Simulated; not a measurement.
# O6NiSr2Mo, revPBE: a self-consistent calculation at fixed positions

Program: an electronic-structure code (development build), plane waves with its own PAW datasets. The cell is strained, with displaced atoms. It was generated, and needn't be a real material.

## Input

Lengths are in Å, energies in eV and positions fractional. Keys for the starting density, mixing and convergence are left out.

```yaml
crystal:
  lattice:
    - [0.017571, 4.001732, 4.045154]
    - [4.039786, 0.007913, 4.054813]
    - [4.064153, 4.035758, -0.016454]
  atoms:
    - { symbol: O, position: [0.720192, 0.289775, 0.234676] }
    - { symbol: O, position: [0.266664, 0.690883, 0.2603] }
    - { symbol: O, position: [0.199313, 0.804659, 0.74752] }
    - { symbol: O, position: [0.673821, 0.282718, 0.755736] }
    - { symbol: O, position: [0.269622, 0.25407, 0.739792] }
    - { symbol: O, position: [0.767272, 0.749339, 0.200608] }
    - { symbol: Ni, position: [0.524412, 0.525467, 0.480108] }
    - { symbol: Sr, position: [0.215035, 0.269884, 0.275617] }
    - { symbol: Sr, position: [0.724287, 0.730967, 0.74603] }
    - { symbol: Mo, position: [0.035872, 0.041257, 0.944644] }
kpoints:
  mp_grid: { grid: [4, 4, 4], shift: [0.5, 0.0, 0.0] }
magnetization:
  spin_polarized: false
scf:
  occupations: { method: fermi_dirac }
  lower_state_search: "off"
hamiltonian:
  pseudopotentials: { kind: paw }
  xc: revpbe
basis:
  ecutwfc: 420
```

## Result

- Free energy: -21317.5553 eV per cell, -2131.7555 eV per atom (its zero depends on the PAW datasets)
- Energy extrapolated to zero smearing: -21317.4513 eV per cell
- Valence electrons: 88
- k-points at the start of the run: 32
- Spin: not polarised

Electrons near each atom are the smooth valence density's integral over a sphere (radii in Å: O 0.95, Ni 1.38, Sr 1.40, Mo 1.40). The spheres may overlap, only waves up to 11 Å⁻¹ are summed, and the values aren't ionic charges.

| Atom | Electrons |
|---|---|
| O 1 | 5.60 |
| O 2 | 5.59 |
| O 3 | 5.75 |
| O 4 | 5.66 |
| O 5 | 5.72 |
| O 6 | 5.61 |
| Ni 7 | 18.42 |
| Sr 8 | 8.04 |
| Sr 9 | 8.03 |
| Mo 10 | 13.27 |

Long-wave Fourier components of the smooth valence density, as its integral over the cell times exp(-iG·r), in electrons:

| h k l | d, Å | Re | Im |
|---|---|---|---|
| 0 0 1 | 4.692 | -5.38 | 1.74 |
| 1 1 1 | 4.667 | -4.02 | 1.73 |
| 0 1 0 | 4.654 | -9.84 | -0.51 |
| 1 0 0 | 4.640 | -7.41 | -0.05 |
| 1 1 0 | 4.058 | 20.8 | -7.85 |
| 0 1 1 | 4.043 | 22.6 | 5.79 |
| 1 0 1 | 4.015 | 22.5 | 1.77 |
| 1 0 -1 | 2.866 | 18.4 | -2.41 |
| 1 1 2 | 2.864 | 19.4 | 1.09 |
| 0 1 -1 | 2.863 | 18.6 | -9.70 |
| 1 2 1 | 2.862 | 18.4 | -1.85 |
| 2 1 1 | 2.845 | 19.3 | -4.96 |
| 1 -1 0 | 2.834 | 22.6 | -4.23 |
| 1 1 -1 | 2.452 | -7.44 | 0.75 |

This state isn't known to be the ground state.
